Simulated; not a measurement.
# TiCs2Cl6, a composed functional: a self-consistent calculation at fixed positions

Program: an electronic-structure code (development build), plane waves with its own PAW datasets. The cell is strained, with displaced atoms. It was generated, and needn't be a real material.

## Input

Lengths are in Å, energies in eV and positions fractional. Keys for the starting density, mixing and convergence are left out.

```yaml
crystal:
  lattice:
    - [-0.024185, 5.116199, 5.072431]
    - [4.999453, -0.028652, 5.076898]
    - [4.987947, 5.10916, -0.017146]
  atoms:
    - { symbol: Ti, position: [0.010157, 0.002587, 0.988859] }
    - { symbol: Cs, position: [0.225179, 0.264916, 0.26435] }
    - { symbol: Cs, position: [0.73981, 0.744321, 0.754734] }
    - { symbol: Cl, position: [0.784318, 0.228998, 0.221499] }
    - { symbol: Cl, position: [0.211082, 0.777193, 0.215189] }
    - { symbol: Cl, position: [0.22655, 0.777798, 0.74634] }
    - { symbol: Cl, position: [0.768586, 0.25122, 0.758552] }
    - { symbol: Cl, position: [0.226693, 0.215429, 0.765872] }
    - { symbol: Cl, position: [0.767304, 0.763727, 0.221991] }
kpoints:
  mp_grid: { grid: [3, 3, 3], shift: [0.5, 0.0, 0.5] }
magnetization:
  spin_polarized: false
scf:
  occupations: { method: fermi_dirac, width: 0.0342 }
  lower_state_search: "off"
hamiltonian:
  pseudopotentials: { kind: paw }
  xc: { exchange: { rpw86: 0.72, b88: 0.28 }, correlation: pbe }
basis:
  ecutwfc: 420
```

## Result

- Free energy: -20516.5363 eV per cell, -2279.6151 eV per atom (its zero depends on the PAW datasets)
- Energy extrapolated to zero smearing: -20516.5363 eV per cell
- Valence electrons: 72
- k-points at the start of the run: 14
- Spin: not polarised

Electrons near each atom are the smooth valence density's integral over a sphere (radii in Å: Ti 1.40, Cs 1.40, Cl 1.28). The spheres may overlap, only waves up to 11 Å⁻¹ are summed, and the values aren't ionic charges.

| Atom | Electrons |
|---|---|
| Ti 1 | 11.29 |
| Cs 2 | 6.68 |
| Cs 3 | 6.68 |
| Cl 4 | 6.26 |
| Cl 5 | 6.30 |
| Cl 6 | 6.24 |
| Cl 7 | 6.24 |
| Cl 8 | 6.30 |
| Cl 9 | 6.23 |

Long-wave Fourier components of the smooth valence density, as the integral over the cell of the density times exp(-iG·r), in electrons:

| h k l | d, Å | Re | Im |
|---|---|---|---|
| 0 1 0 | 5.873 | 13.8 | -0.13 |
| 1 0 0 | 5.866 | 16.4 | -0.35 |
| 0 0 1 | 5.855 | 13.8 | 1.02 |
| 1 1 1 | 5.829 | 15.6 | 0.46 |
| 1 0 1 | 5.127 | 9.59 | -0.70 |
| 1 1 0 | 5.083 | 9.40 | -3.53 |
| 0 1 1 | 5.006 | 9.31 | 1.75 |
| 0 1 -1 | 3.617 | 8.08 | -0.28 |
| 2 1 1 | 3.602 | 8.55 | -1.62 |
| 1 -1 0 | 3.594 | 8.21 | -0.86 |
| 1 0 -1 | 3.571 | 7.88 | 1.40 |
| 1 1 2 | 3.569 | 8.09 | -0.85 |
| 1 2 1 | 3.562 | 7.94 | -2.34 |
| 1 -1 1 | 3.091 | 8.05 | -0.38 |

This state isn't known to be the ground state.
